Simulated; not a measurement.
# IrSi2Pd2, PBE: a self-consistent calculation at fixed positions

Program: an electronic-structure code (development build), plane waves with its own PAW datasets. The cell is a known structure type with other elements put in, then strained and with its atoms displaced. It was generated, and needn't be a real material.

## Input

Lengths are in Å, energies in eV and positions fractional. Keys for the starting density, mixing and convergence are left out.

```yaml
crystal:
  lattice:
    - [0.093647, 3.900516, 0.021022]
    - [3.896451, 0.093647, 0.025667]
    - [1.963466, 1.971214, -4.915609]
  atoms:
    - { symbol: Ir, position: [0.997858, 0.007463, 0.989197] }
    - { symbol: Si, position: [0.357474, 0.358273, 0.259968] }
    - { symbol: Si, position: [0.636039, 0.624212, 0.73847] }
    - { symbol: Pd, position: [0.751328, 0.241364, 0.491724] }
    - { symbol: Pd, position: [0.244727, 0.756448, 0.500006] }
kpoints:
  mp_grid: { grid: [5, 5, 4], shift: [0.5, 0.0, 0.0] }
magnetization:
  spin_polarized: false
scf:
  occupations: { method: fermi_dirac }
  lower_state_search: "off"
hamiltonian:
  pseudopotentials: { kind: paw }
  xc: pbe
basis:
  ecutwfc: 420
```

## Result

- Free energy: -27151.7799 eV per cell, -5430.3560 eV per atom (its zero depends on the PAW datasets)
- Energy extrapolated to zero smearing: -27151.7287 eV per cell
- Valence electrons: 61
- k-points at the start of the run: 51
- Spin: not polarised

Electrons near each atom are the smooth valence density's integral over a sphere (radii in Å: Ir 1.40, Si 1.40, Pd 1.40). The spheres may overlap, only waves up to 11 Å⁻¹ are summed, and the values aren't ionic charges.

| Atom | Electrons |
|---|---|
| Ir 1 | 15.57 |
| Si 2 | 4.06 |
| Si 3 | 3.99 |
| Pd 4 | 17.93 |
| Pd 5 | 17.93 |

Long-wave Fourier components of the smooth valence density, as its integral over the cell times exp(-iG·r), in electrons:

| h k l | d, Å | Re | Im |
|---|---|---|---|
| 0 0 1 | 4.938 | -16.7 | 0.15 |
| 1 0 0 | 3.638 | 10.2 | 0.12 |
| 0 1 0 | 3.637 | 10.8 | -0.67 |
| 1 0 1 | 3.612 | 9.40 | 0.90 |
| 0 1 1 | 3.606 | 7.45 | 0.04 |
| 1 1 1 | 2.823 | -11.1 | -0.54 |
| 1 -1 0 | 2.690 | -10.9 | 0.36 |
| 0 1 -1 | 2.530 | 8.63 | -0.89 |
| 1 0 -1 | 2.528 | 8.18 | -0.42 |
| 1 0 2 | 2.502 | 8.22 | 1.20 |
| 0 1 2 | 2.498 | 10.8 | 0.89 |
| 0 0 2 | 2.469 | 26.3 | 2.10 |
| 1 1 0 | 2.468 | 27.1 | 0.08 |
| 1 1 2 | 2.433 | 26.6 | 2.14 |

This state isn't known to be the ground state.
